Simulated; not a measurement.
# Cu2C2O6, PBE: a self-consistent calculation at fixed positions

Program: an electronic-structure code (development build), plane waves with its own PAW datasets. The cell is strained, with displaced atoms. It was generated, and needn't be a real material.

## Input

Lengths are in Å, energies in eV and positions fractional. Keys for the starting density, mixing and convergence are left out.

```yaml
crystal:
  lattice:
    - [4.799392, 0.013297, -0.005003]
    - [-2.38818, 4.06722, -0.11624]
    - [-0.013059, -2.863426, 5.218601]
  atoms:
    - { symbol: Cu, position: [0.998068, 0.982933, 0.9925] }
    - { symbol: Cu, position: [0.499602, 0.009883, 0.515954] }
    - { symbol: C, position: [0.254466, 0.512941, 0.764856] }
    - { symbol: C, position: [0.755937, 0.487713, 0.239978] }
    - { symbol: O, position: [0.520175, 0.505701, 0.769142] }
    - { symbol: O, position: [0.234257, 0.772732, 0.716923] }
    - { symbol: O, position: [0.992785, 0.235237, 0.751225] }
    - { symbol: O, position: [0.470888, 0.522055, 0.260913] }
    - { symbol: O, position: [0.742464, 0.235784, 0.242047] }
    - { symbol: O, position: [0.029804, 0.791598, 0.249289] }
kpoints:
  mp_grid: { grid: [5, 5, 4], shift: [0.5, 0.0, 0.5] }
magnetization:
  spin_polarized: false
scf:
  occupations: { method: fermi_dirac, width: 0.0835 }
  lower_state_search: "off"
hamiltonian:
  pseudopotentials: { kind: paw }
  xc: pbe
basis:
  ecutwfc: 420
```

## Result

- Free energy: -17150.4175 eV per cell, -1715.0417 eV per atom (its zero depends on the PAW datasets)
- Energy extrapolated to zero smearing: -17150.3428 eV per cell
- Valence electrons: 82
- k-points at the start of the run: 50
- Spin: not polarised

Electrons near each atom are the smooth valence density's integral over a sphere (radii in Å: Cu 1.40, C 1.06, O 0.95). The spheres may overlap, only waves up to 11 Å⁻¹ are summed, and the values aren't ionic charges.

| Atom | Electrons |
|---|---|
| Cu 1 | 18.34 |
| Cu 2 | 18.43 |
| C 3 | 5.67 |
| C 4 | 5.77 |
| O 5 | 5.93 |
| O 6 | 5.76 |
| O 7 | 5.97 |
| O 8 | 5.71 |
| O 9 | 6.10 |
| O 10 | 5.83 |

Long-wave Fourier components of the smooth valence density, as its integral over the cell times exp(-iG·r), in electrons:

| h k l | d, Å | Re | Im |
|---|---|---|---|
| 0 0 1 | 5.133 | 0.03 | 2.32 |
| 0 1 -1 | 3.991 | -0.91 | -0.41 |
| 1 0 0 | 3.971 | 0.32 | -0.86 |
| 1 -1 0 | 3.956 | 0.06 | -2.38 |
| 1 0 -1 | 3.697 | 18.9 | 1.76 |
| 1 -1 1 | 3.678 | 20.9 | -0.70 |
| 0 1 0 | 3.514 | 19.2 | 1.39 |
| 0 1 -2 | 2.881 | 36.6 | 3.93 |
| 1 0 1 | 2.778 | 37.2 | 1.13 |
| 1 -1 -1 | 2.776 | 37.5 | 0.03 |
| 0 0 2 | 2.567 | -0.02 | -1.79 |
| 1 0 -2 | 2.509 | 0.54 | -1.83 |
| 1 -1 2 | 2.501 | -1.10 | 4.96 |
| 2 -1 0 | 2.400 | 20.2 | -1.61 |

This state isn't known to be the ground state.
